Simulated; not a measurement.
# F9As2, r2SCAN: a self-consistent calculation at fixed positions

Program: an electronic-structure code (development build), plane waves with its own PAW datasets. The cell is a crystal's, with a point defect. It was generated, and needn't be a real material.

## Input

Lengths are in Å, energies in eV and positions fractional. Keys for the starting density, mixing and convergence are left out.

```yaml
crystal:
  lattice:
    - [2.961454, 5.002508, 0.030946]
    - [-2.975086, 5.010378, -0.018949]
    - [0.055455, 0.007698, 6.456995]
  atoms:
    - { symbol: F, position: [0.335385, 0.338408, 0.983728] }
    - { symbol: F, position: [0.334906, 0.333264, 0.51046] }
    - { symbol: F, position: [0.667894, 0.66777, 0.019479] }
    - { symbol: F, position: [0.166729, 0.160427, 0.241489] }
    - { symbol: F, position: [0.824032, 0.345604, 0.745568] }
    - { symbol: F, position: [0.673499, 0.166141, 0.254006] }
    - { symbol: F, position: [0.835843, 0.834249, 0.74838] }
    - { symbol: F, position: [0.152865, 0.673784, 0.253949] }
    - { symbol: F, position: [0.33036, 0.822135, 0.746488] }
    - { symbol: As, position: [0.334435, 0.338443, 0.250345] }
    - { symbol: As, position: [0.673369, 0.665016, 0.750311] }
kpoints:
  mp_grid: { grid: [4, 4, 3], shift: [0.0, 0.0, 0.5] }
magnetization:
  spin_polarized: false
scf:
  occupations: { method: gaussian, width: 0.0575 }
  lower_state_search: "off"
hamiltonian:
  pseudopotentials: { kind: paw }
  xc: r2scan
basis:
  ecutwfc: 500
```

## Result

- Free energy: -17012.8255 eV per cell, -1546.6205 eV per atom (its zero depends on the PAW datasets)
- Energy extrapolated to zero smearing: -17012.8215 eV per cell
- Valence electrons: 93
- k-points at the start of the run: 26
- Spin: not polarised

Electrons near each atom are the smooth valence density's integral over a sphere (radii in Å: F 0.96, As 1.40). The spheres may overlap, only waves up to 11 Å⁻¹ are summed, and the values aren't ionic charges.

| Atom | Electrons |
|---|---|
| F 1 | 6.77 |
| F 2 | 6.80 |
| F 3 | 6.78 |
| F 4 | 6.74 |
| F 5 | 6.82 |
| F 6 | 6.74 |
| F 7 | 6.79 |
| F 8 | 6.75 |
| F 9 | 6.72 |
| As 10 | 17.00 |
| As 11 | 16.72 |

Long-wave Fourier components of the smooth valence density, as its integral over the cell times exp(-iG·r), in electrons:

| h k l | d, Å | Re | Im |
|---|---|---|---|
| 0 0 1 | 6.456 | 6.27 | 0.44 |
| 0 1 0 | 5.112 | -16.3 | -4.48 |
| 1 0 0 | 5.100 | -14.6 | -4.66 |
| 1 1 0 | 5.006 | -14.4 | 6.30 |
| 0 1 -1 | 4.034 | 25.5 | 6.31 |
| 1 0 1 | 4.033 | -31.3 | 4.42 |
| 0 1 1 | 3.982 | -31.4 | 3.91 |
| 1 0 -1 | 3.971 | 25.3 | 5.48 |
| 1 1 1 | 3.961 | 24.6 | -6.00 |
| 1 1 -1 | 3.952 | -31.3 | -4.96 |
| 0 0 2 | 3.228 | -37.1 | -1.77 |
| 1 -1 0 | 2.968 | 24.8 | -1.39 |
| 1 2 0 | 2.913 | 24.4 | -0.57 |
| 2 1 0 | 2.906 | 24.4 | -0.92 |

This state isn't known to be the ground state.
